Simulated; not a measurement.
# Tm2Te2, r2SCAN +U: a self-consistent calculation at fixed positions

Program: an electronic-structure code (development build), plane waves with its own PAW datasets. The cell is a known structure type with other elements put in, at an estimated volume. It was generated, and needn't be a real material.

## Input

Lengths are in Å, energies in eV and positions fractional. Keys for the starting density, mixing and convergence are left out.

```yaml
crystal:
  lattice:
    - [3.21704479, 3.21704479, 0.0]
    - [-3.21704479, 3.21704479, 0.0]
    - [0.0, 0.0, 6.43408957]
  atoms:
    - { symbol: Tm, position: [0.0, 0.0, 0.0], spin: 1.0 }
    - { symbol: Tm, position: [0.5, 0.5, 0.5], spin: -1.0 }
    - { symbol: Te, position: [0.0, 0.0, 0.5] }
    - { symbol: Te, position: [0.5, 0.5, 0.0] }
kpoints:
  mp_grid: { grid: [4, 4, 3], shift: [0.5, 0.5, 0.5] }
magnetization:
  spin_polarized: true
scf:
  occupations: { method: fermi_dirac }
hamiltonian:
  pseudopotentials: { kind: paw }
  xc: r2scan
  hubbard:
    projectors: all-electron-ortho-atomic
    sites: [{ species: Tm, l: f, u_eff: 4.34 }]
basis:
  ecutwfc: 500
```

## Result

- Free energy: -39841.7955 eV per cell, -9960.4489 eV per atom (its zero depends on the PAW datasets)
- Energy extrapolated to zero smearing: -39841.7933 eV per cell
- Valence electrons: 78
- k-points at the start of the run: 6
- Spin: collinear
- Total spin moment of the cell: about 0.0 μB

Electrons near each atom are the smooth valence density's integral over a sphere (radii in Å: Tm 1.40, Te 1.40). The spheres may overlap, only waves up to 11 Å⁻¹ are summed, and the values aren't ionic charges. The spin moments are the program's own, from other spheres that don't overlap.

| Atom | Electrons | Spin moment, μB |
|---|---|---|
| Tm 1 | 20.80 | 1.02 |
| Tm 2 | 20.80 | -1.02 |
| Te 3 | 14.29 | 0.00 |
| Te 4 | 14.29 | 0.00 |

Long-wave Fourier components of the smooth valence density, as its integral over the cell times exp(-iG·r), in electrons:

| h k l | d, Å | Re | Im |
|---|---|---|---|
| 0 1 1 | 3.715 | 12.9 | 0.00 |
| 0 1 -1 | 3.715 | 12.9 | 0.00 |
| 1 0 1 | 3.715 | 12.9 | 0.00 |
| 1 0 -1 | 3.715 | 12.9 | 0.00 |
| 1 1 0 | 3.217 | 53.0 | 0.00 |
| 1 -1 0 | 3.217 | 53.0 | 0.00 |
| 0 0 2 | 3.217 | 53.0 | 0.00 |
| 0 2 0 | 2.275 | 40.5 | 0.00 |
| 2 0 0 | 2.275 | 40.5 | 0.00 |
| 1 1 2 | 2.275 | 40.5 | 0.00 |
| 1 1 -2 | 2.275 | 40.5 | 0.00 |
| 1 -1 2 | 2.275 | 40.5 | 0.00 |
| 1 -1 -2 | 2.275 | 40.5 | 0.00 |
| 1 2 1 | 1.940 | 11.6 | 0.00 |

This state isn't known to be the ground state. An open f shell has many self-consistent states, and a run often ends in a higher one.
